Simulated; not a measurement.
# Ag3BO3, PBE: a self-consistent calculation at fixed positions

Program: an electronic-structure code (development build), plane waves with its own PAW datasets. The cell is strained, with displaced atoms. It was generated, and needn't be a real material.

## Input

Lengths are in Å, energies in eV and positions fractional. Keys for the starting density, mixing and convergence are left out.

```yaml
crystal:
  lattice:
    - [5.082037, 2.960776, 1.125655]
    - [-5.016307, 2.836971, 1.150838]
    - [-0.074354, -5.809088, 1.166927]
  atoms:
    - { symbol: Ag, position: [0.497558, 0.506814, 0.01188] }
    - { symbol: Ag, position: [0.942407, 0.46746, 0.451402] }
    - { symbol: Ag, position: [0.497637, 0.980534, 0.461758] }
    - { symbol: B, position: [0.967023, 0.968698, 0.975422] }
    - { symbol: O, position: [0.803478, 0.088833, 0.958678] }
    - { symbol: O, position: [0.981644, 0.82831, 0.103851] }
    - { symbol: O, position: [0.170641, 0.026113, 0.91855] }
kpoints:
  mp_grid: { grid: [6, 6, 6], shift: [0.0, 0.5, 0.5] }
magnetization:
  spin_polarized: false
scf:
  occupations: { method: fermi_dirac }
  lower_state_search: "off"
hamiltonian:
  pseudopotentials: { kind: paw }
  xc: pbe
basis:
  ecutwfc: 420
```

## Result

- Free energy: -24628.0028 eV per cell, -3518.2861 eV per atom (its zero depends on the PAW datasets)
- Energy extrapolated to zero smearing: -24627.9885 eV per cell
- Valence electrons: 78
- k-points at the start of the run: 108
- Spin: not polarised

Electrons near each atom are the smooth valence density's integral over a sphere (radii in Å: Ag 1.40, B 1.15, O 0.95). The spheres may overlap, only waves up to 11 Å⁻¹ are summed, and the values aren't ionic charges.

| Atom | Electrons |
|---|---|
| Ag 1 | 17.93 |
| Ag 2 | 17.92 |
| Ag 3 | 17.95 |
| B 4 | 5.36 |
| O 5 | 5.74 |
| O 6 | 5.83 |
| O 7 | 5.82 |

Long-wave Fourier components of the smooth valence density, as its integral over the cell times exp(-iG·r), in electrons:

| h k l | d, Å | Re | Im |
|---|---|---|---|
| 1 0 -1 | 5.086 | -7.51 | -3.06 |
| 1 -1 0 | 5.048 | -8.56 | -3.27 |
| 0 1 -1 | 4.979 | -6.93 | -2.12 |
| 0 0 1 | 3.209 | 1.31 | -7.29 |
| 0 1 0 | 3.200 | -0.97 | 0.64 |
| 1 0 0 | 3.200 | -4.35 | 5.38 |
| 2 -1 -1 | 2.943 | -14.1 | 3.04 |
| 1 1 -2 | 2.902 | -12.6 | 6.28 |
| 1 -2 1 | 2.881 | -14.2 | -4.06 |
| 1 -1 -1 | 2.725 | 40.1 | -5.56 |
| 1 1 -1 | 2.692 | 37.2 | 4.14 |
| 1 -1 1 | 2.692 | 36.2 | 4.60 |
| 2 0 -2 | 2.543 | 27.4 | 6.26 |
| 2 -2 0 | 2.524 | 27.0 | -6.91 |

This state isn't known to be the ground state.
